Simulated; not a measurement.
# Cu2Ca3Zn2P4, PBE: a self-consistent calculation at fixed positions

Program: an electronic-structure code (development build), plane waves with its own PAW datasets. The cell is strained, with displaced atoms. It was generated, and needn't be a real material.

## Input

Lengths are in Å, energies in eV and positions fractional. Keys for the starting density, mixing and convergence are left out.

```yaml
crystal:
  lattice:
    - [4.132069, 0.003647, 0.009474]
    - [-2.062876, 3.629389, -0.011865]
    - [0.034298, -0.029796, 14.977874]
  atoms:
    - { symbol: Cu, position: [0.337703, 0.687668, 0.118805] }
    - { symbol: Cu, position: [0.703887, 0.332323, 0.863902] }
    - { symbol: Ca, position: [0.038173, 0.000993, 0.992067] }
    - { symbol: Zn, position: [0.324564, 0.650501, 0.565379] }
    - { symbol: Zn, position: [0.673779, 0.342549, 0.441011] }
    - { symbol: P, position: [0.38152, 0.682803, 0.854095] }
    - { symbol: P, position: [0.70467, 0.310912, 0.129015] }
    - { symbol: Ca, position: [0.002717, 0.04339, 0.262465] }
    - { symbol: Ca, position: [0.998871, 0.990386, 0.735896] }
    - { symbol: P, position: [0.36461, 0.700443, 0.398226] }
    - { symbol: P, position: [0.631058, 0.316838, 0.608479] }
kpoints:
  mp_grid: { grid: [5, 5, 2], shift: [0.5, 0.0, 0.0] }
magnetization:
  spin_polarized: false
scf:
  occupations: { method: fermi_dirac }
  lower_state_search: "off"
hamiltonian:
  pseudopotentials: { kind: paw }
  xc: pbe
basis:
  ecutwfc: 420
```

## Result

- Free energy: -28369.9058 eV per cell, -2579.0823 eV per atom (its zero depends on the PAW datasets)
- Energy extrapolated to zero smearing: -28369.9006 eV per cell
- Valence electrons: 112
- k-points at the start of the run: 26
- Spin: not polarised

Electrons near each atom are the smooth valence density's integral over a sphere (radii in Å: Cu 1.40, Ca 1.40, Zn 1.40, P 1.39). The spheres may overlap, only waves up to 11 Å⁻¹ are summed, and the values aren't ionic charges.

| Atom | Electrons |
|---|---|
| Cu 1 | 18.66 |
| Cu 2 | 18.64 |
| Ca 3 | 8.45 |
| Zn 4 | 11.31 |
| Zn 5 | 11.31 |
| P 6 | 4.59 |
| P 7 | 4.58 |
| Ca 8 | 8.39 |
| Ca 9 | 8.45 |
| P 10 | 4.56 |
| P 11 | 4.59 |

Long-wave Fourier components of the smooth valence density, as its integral over the cell times exp(-iG·r), in electrons:

| h k l | d, Å | Re | Im |
|---|---|---|---|
| 0 0 1 | 14.978 | 11.0 | 2.83 |
| 0 0 2 | 7.489 | 6.94 | -0.30 |
| 0 0 3 | 4.993 | -24.6 | -3.62 |
| 0 0 4 | 3.744 | -21.6 | -5.93 |
| 0 1 0 | 3.631 | -8.98 | -0.69 |
| 1 0 0 | 3.594 | -8.00 | 0.72 |
| 1 -1 0 | 3.589 | -15.0 | 1.99 |
| 0 1 -1 | 3.532 | -5.92 | 3.58 |
| 0 1 1 | 3.526 | 17.1 | -0.14 |
| 1 0 1 | 3.497 | -8.43 | 0.50 |
| 1 -1 1 | 3.495 | 11.9 | 0.23 |
| 1 0 -1 | 3.493 | 18.2 | -2.16 |
| 1 -1 -1 | 3.485 | -13.4 | 1.27 |
| 0 1 -2 | 3.272 | -41.7 | 3.85 |

This state isn't known to be the ground state.
